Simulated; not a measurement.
# HfPt, HSE06: a self-consistent calculation at fixed positions

Program: an electronic-structure code (development build), plane waves with its own PAW datasets. The cell is a known structure type with other elements put in, at an estimated volume. It was generated, and needn't be a real material.

## Input

Lengths are in Å, energies in eV and positions fractional. Keys for the starting density, mixing and convergence are left out.

```yaml
crystal:
  lattice:
    - [0.0, 2.705355, 2.705355]
    - [2.705355, 0.0, 2.705355]
    - [2.705355, 2.705355, 0.0]
  atoms:
    - { symbol: Hf, position: [0.0, 0.0, 0.0] }
    - { symbol: Pt, position: [0.5, 0.5, 0.5] }
kpoints:
  mp_grid: { grid: [4, 4, 4], shift: [0, 0, 0] }
magnetization:
  spin_polarized: false
scf:
  occupations: { method: gaussian, width: 0.0331 }
hamiltonian:
  pseudopotentials: { kind: paw }
  xc: hse06
basis:
  ecutwfc: 420
```

## Result

The hybrid ran on the mesh above. Its free energy and density were then corrected to a 6×6×6 mesh, by adding the change that a PBE run showed between the two meshes.

- Free energy: -28248.4327 eV per cell, -14124.2163 eV per atom (its zero depends on the PAW datasets)
- Valence electrons: 44
- k-points at the start of the run: 8
- Spin: not polarised

Electrons near each atom are the smooth valence density's integral over a sphere (radii in Å: Hf 1.40, Pt 1.40). The spheres may overlap, only waves up to 11 Å⁻¹ are summed, and the values aren't ionic charges.

| Atom | Electrons |
|---|---|
| Hf 1 | 23.93 |
| Pt 2 | 17.31 |

Long-wave Fourier components of the smooth valence density, as the integral over the cell of the density times exp(-iG·r), in electrons:

| h k l | d, Å | Re | Im |
|---|---|---|---|
| 0 0 1 | 3.124 | 6.45 | 0.00 |
| 0 1 0 | 3.124 | 6.45 | 0.00 |
| 1 0 0 | 3.124 | 6.45 | 0.00 |
| 1 1 1 | 3.124 | 6.45 | 0.00 |
| 0 1 1 | 2.705 | 25.8 | 0.00 |
| 1 0 1 | 2.705 | 25.8 | 0.00 |
| 1 1 0 | 2.705 | 25.8 | 0.00 |
| 0 1 -1 | 1.913 | 17.4 | 0.00 |
| 1 0 -1 | 1.913 | 17.4 | 0.00 |
| 1 1 2 | 1.913 | 17.4 | 0.00 |
| 1 2 1 | 1.913 | 17.4 | 0.00 |
| 1 -1 0 | 1.913 | 17.4 | 0.00 |
| 2 1 1 | 1.913 | 17.4 | 0.00 |
| 0 1 2 | 1.631 | 5.04 | 0.00 |

This state isn't known to be the ground state.
